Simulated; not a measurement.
# Ge2Ca4, a composed functional: a self-consistent calculation at fixed positions

Program: an electronic-structure code (development build), plane waves with its own PAW datasets. The cell is strained, with displaced atoms. It was generated, and needn't be a real material.

## Input

Lengths are in Å, energies in eV and positions fractional. Keys for the starting density, mixing and convergence are left out.

```yaml
crystal:
  lattice:
    - [2.639504, 4.828486, -0.01749]
    - [-2.813096, 4.928709, 0.078055]
    - [-0.124415, 0.045534, 7.1495]
  atoms:
    - { symbol: Ge, position: [0.355545, 0.313018, 0.275934] }
    - { symbol: Ge, position: [0.660091, 0.678872, 0.740668] }
    - { symbol: Ca, position: [0.052355, 0.938634, 0.046743] }
    - { symbol: Ca, position: [0.996, 0.020099, 0.545246] }
    - { symbol: Ca, position: [0.339451, 0.329123, 0.769744] }
    - { symbol: Ca, position: [0.647018, 0.676817, 0.293183] }
kpoints:
  mp_grid: { grid: [2, 2, 2], shift: [0, 0, 0] }
magnetization:
  spin_polarized: false
scf:
  occupations: { method: fermi_dirac }
hamiltonian:
  pseudopotentials: { kind: paw }
  xc: { preset: r2scan0, exx: 0.096 }
basis:
  ecutwfc: 500
```

## Result

The hybrid ran on the mesh above. Its free energy and density were then corrected to a 4×4×3 mesh, by adding the change that an r2SCAN run showed between the two meshes.

- Free energy: -15894.3375 eV per cell, -2649.0562 eV per atom (its zero depends on the PAW datasets)
- Valence electrons: 68
- k-points at the start of the run: 8
- Spin: not polarised

Electrons near each atom are the smooth valence density's integral over a sphere (radii in Å: Ge 1.40, Ca 1.40). The spheres may overlap, only waves up to 11 Å⁻¹ are summed, and the values aren't ionic charges.

| Atom | Electrons |
|---|---|
| Ge 1 | 12.74 |
| Ge 2 | 12.75 |
| Ca 3 | 8.31 |
| Ca 4 | 8.33 |
| Ca 5 | 8.35 |
| Ca 6 | 8.37 |

Long-wave Fourier components of the smooth valence density, as its integral over the cell times exp(-iG·r), in electrons:

| h k l | d, Å | Re | Im |
|---|---|---|---|
| 0 0 1 | 7.146 | -4.18 | 0.33 |
| 1 1 0 | 4.876 | -4.43 | -0.22 |
| 0 1 0 | 4.830 | -2.43 | 1.75 |
| 1 0 0 | 4.685 | -7.83 | -1.88 |
| 0 1 1 | 4.071 | -6.74 | 1.17 |
| 1 1 1 | 4.050 | 9.52 | 1.41 |
| 1 1 -1 | 4.006 | -6.21 | 3.32 |
| 1 0 -1 | 3.962 | 9.78 | -4.74 |
| 0 1 -1 | 3.936 | 8.55 | 2.75 |
| 1 0 1 | 3.875 | -6.25 | -2.26 |
| 0 0 2 | 3.573 | -21.7 | 0.12 |
| 0 1 2 | 2.924 | 24.0 | -6.86 |
| 1 1 2 | 2.898 | 20.6 | -9.15 |
| 1 0 -2 | 2.875 | 23.4 | 7.89 |

This state isn't known to be the ground state.
